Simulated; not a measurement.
# Na2Be2H6, PBE: a self-consistent calculation at fixed positions

Program: an electronic-structure code (development build), plane waves with its own PAW datasets. The cell is strained, with displaced atoms. It was generated, and needn't be a real material.

## Input

Lengths are in Å, energies in eV and positions fractional. Keys for the starting density, mixing and convergence are left out.

```yaml
crystal:
  lattice:
    - [6.517049, -0.228681, -0.282726]
    - [-0.11434, 3.306772, -0.060153]
    - [-0.141363, -0.060153, 3.257722]
  atoms:
    - { symbol: Na, position: [0.247218, 0.425099, 0.54498] }
    - { symbol: Na, position: [0.744816, 0.473658, 0.52441] }
    - { symbol: Be, position: [0.99959, 0.013584, 0.015791] }
    - { symbol: Be, position: [0.518735, 0.004258, 0.014204] }
    - { symbol: H, position: [0.029932, 0.996678, 0.479547] }
    - { symbol: H, position: [0.507683, 0.018294, 0.506719] }
    - { symbol: H, position: [0.261278, 0.018783, 0.989034] }
    - { symbol: H, position: [0.752075, 0.01834, 0.091522] }
    - { symbol: H, position: [0.000885, 0.542251, 0.983979] }
    - { symbol: H, position: [0.512105, 0.531549, 0.029847] }
kpoints:
  mp_grid: { grid: [3, 6, 6], shift: [0.5, 0.0, 0.5] }
magnetization:
  spin_polarized: false
scf:
  occupations: { method: fermi_dirac }
  lower_state_search: "off"
hamiltonian:
  pseudopotentials: { kind: paw }
  xc: pbe
basis:
  ecutwfc: 420
```

## Result

- Free energy: -3253.2243 eV per cell, -325.3224 eV per atom (its zero depends on the PAW datasets)
- Energy extrapolated to zero smearing: -3253.2243 eV per cell
- Valence electrons: 28
- k-points at the start of the run: 54
- Spin: not polarised

Electrons near each atom are the smooth valence density's integral over a sphere (radii in Å: Na 1.40, Be 1.31, H 0.66). The spheres may overlap, only waves up to 11 Å⁻¹ are summed, and the values aren't ionic charges.

| Atom | Electrons |
|---|---|
| Na 1 | 8.57 |
| Na 2 | 8.56 |
| Be 3 | 2.19 |
| Be 4 | 2.29 |
| H 5 | 0.73 |
| H 6 | 0.72 |
| H 7 | 0.71 |
| H 8 | 0.74 |
| H 9 | 0.71 |
| H 10 | 0.72 |

Long-wave Fourier components of the smooth valence density, as its integral over the cell times exp(-iG·r), in electrons:

| h k l | d, Å | Re | Im |
|---|---|---|---|
| 1 0 0 | 6.486 | -0.20 | 0.10 |
| 0 1 0 | 3.299 | -9.99 | -4.27 |
| 0 0 1 | 3.247 | -10.6 | 2.31 |
| 2 0 0 | 3.243 | -10.9 | -1.24 |
| 1 -1 0 | 3.030 | 2.01 | -0.85 |
| 1 0 -1 | 3.012 | -1.24 | -0.12 |
| 1 1 0 | 2.858 | -1.83 | -0.62 |
| 1 0 1 | 2.805 | 1.33 | -0.05 |
| 2 0 -1 | 2.403 | 10.9 | 3.28 |
| 2 -1 0 | 2.401 | 10.5 | -3.69 |
| 0 1 -1 | 2.363 | 9.11 | 6.53 |
| 0 1 1 | 2.268 | 10.5 | 1.02 |
| 2 1 0 | 2.234 | 9.76 | 4.32 |
| 1 1 -1 | 2.230 | 1.69 | 1.54 |

This state isn't known to be the ground state.
